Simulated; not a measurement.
# Cl8Na2, r2SCAN: a self-consistent calculation at fixed positions

Program: an electronic-structure code (development build), plane waves with its own PAW datasets. The cell is a known structure type with other elements put in, at an estimated volume. It was generated, and needn't be a real material.

## Input

Lengths are in Å, energies in eV and positions fractional. Keys for the starting density, mixing and convergence are left out.

```yaml
crystal:
  lattice:
    - [-4.199722, 4.199722, 3.78708]
    - [4.199722, -4.199722, 3.78708]
    - [4.199722, 4.199722, -3.78708]
  atoms:
    - { symbol: Cl, position: [0.361, 0.804, 0.557] }
    - { symbol: Cl, position: [0.804, 0.747, 0.443] }
    - { symbol: Cl, position: [0.747, 0.804, 0.943] }
    - { symbol: Cl, position: [0.804, 0.361, 0.057] }
    - { symbol: Cl, position: [0.639, 0.196, 0.443] }
    - { symbol: Cl, position: [0.196, 0.639, 0.943] }
    - { symbol: Cl, position: [0.253, 0.196, 0.057] }
    - { symbol: Cl, position: [0.196, 0.253, 0.557] }
    - { symbol: Na, position: [0.125, 0.875, 0.25] }
    - { symbol: Na, position: [0.875, 0.125, 0.75] }
kpoints:
  mp_grid: { grid: [3, 3, 3], shift: [0.0, 0.0, 0.0] }
magnetization:
  spin_polarized: false
scf:
  occupations: { method: cold, width: 0.0844 }
  lower_state_search: "off"
hamiltonian:
  pseudopotentials: { kind: paw }
  xc: r2scan
basis:
  ecutwfc: 500
```

## Result

- Free energy: -11647.0086 eV per cell, -1164.7009 eV per atom (its zero depends on the PAW datasets)
- Energy extrapolated to zero smearing: -11647.0130 eV per cell
- Valence electrons: 74
- k-points at the start of the run: 6
- Spin: not polarised

Electrons near each atom are the smooth valence density's integral over a sphere (radii in Å: Cl 1.28, Na 1.40). The spheres may overlap, only waves up to 11 Å⁻¹ are summed, and the values aren't ionic charges.

| Atom | Electrons |
|---|---|
| Cl 1 | 5.94 |
| Cl 2 | 5.94 |
| Cl 3 | 5.94 |
| Cl 4 | 5.94 |
| Cl 5 | 5.94 |
| Cl 6 | 5.94 |
| Cl 7 | 5.94 |
| Cl 8 | 5.94 |
| Na 9 | 8.36 |
| Na 10 | 8.36 |

Long-wave Fourier components of the smooth valence density, as its integral over the cell times exp(-iG·r), in electrons:

| h k l | d, Å | Re | Im |
|---|---|---|---|
| 0 1 0 | 5.625 | 11.3 | 0.00 |
| 0 1 -1 | 5.625 | -11.3 | 0.00 |
| 1 0 0 | 5.625 | 11.3 | 0.00 |
| 1 0 -1 | 5.625 | 11.3 | 0.00 |
| 1 -1 -1 | 4.200 | 19.5 | 0.00 |
| 1 -1 1 | 4.200 | -19.5 | 0.00 |
| 0 1 1 | 3.365 | 0.68 | 0.00 |
| 0 1 -2 | 3.365 | -0.68 | 0.00 |
| 1 0 1 | 3.365 | -0.68 | 0.00 |
| 1 0 -2 | 3.365 | -0.68 | 0.00 |
| 1 -2 0 | 3.365 | -0.68 | 0.00 |
| 1 -2 1 | 3.365 | -0.68 | 0.00 |
| 2 -1 0 | 3.365 | -0.68 | 0.00 |
| 2 -1 -1 | 3.365 | 0.68 | 0.00 |

This state isn't known to be the ground state.
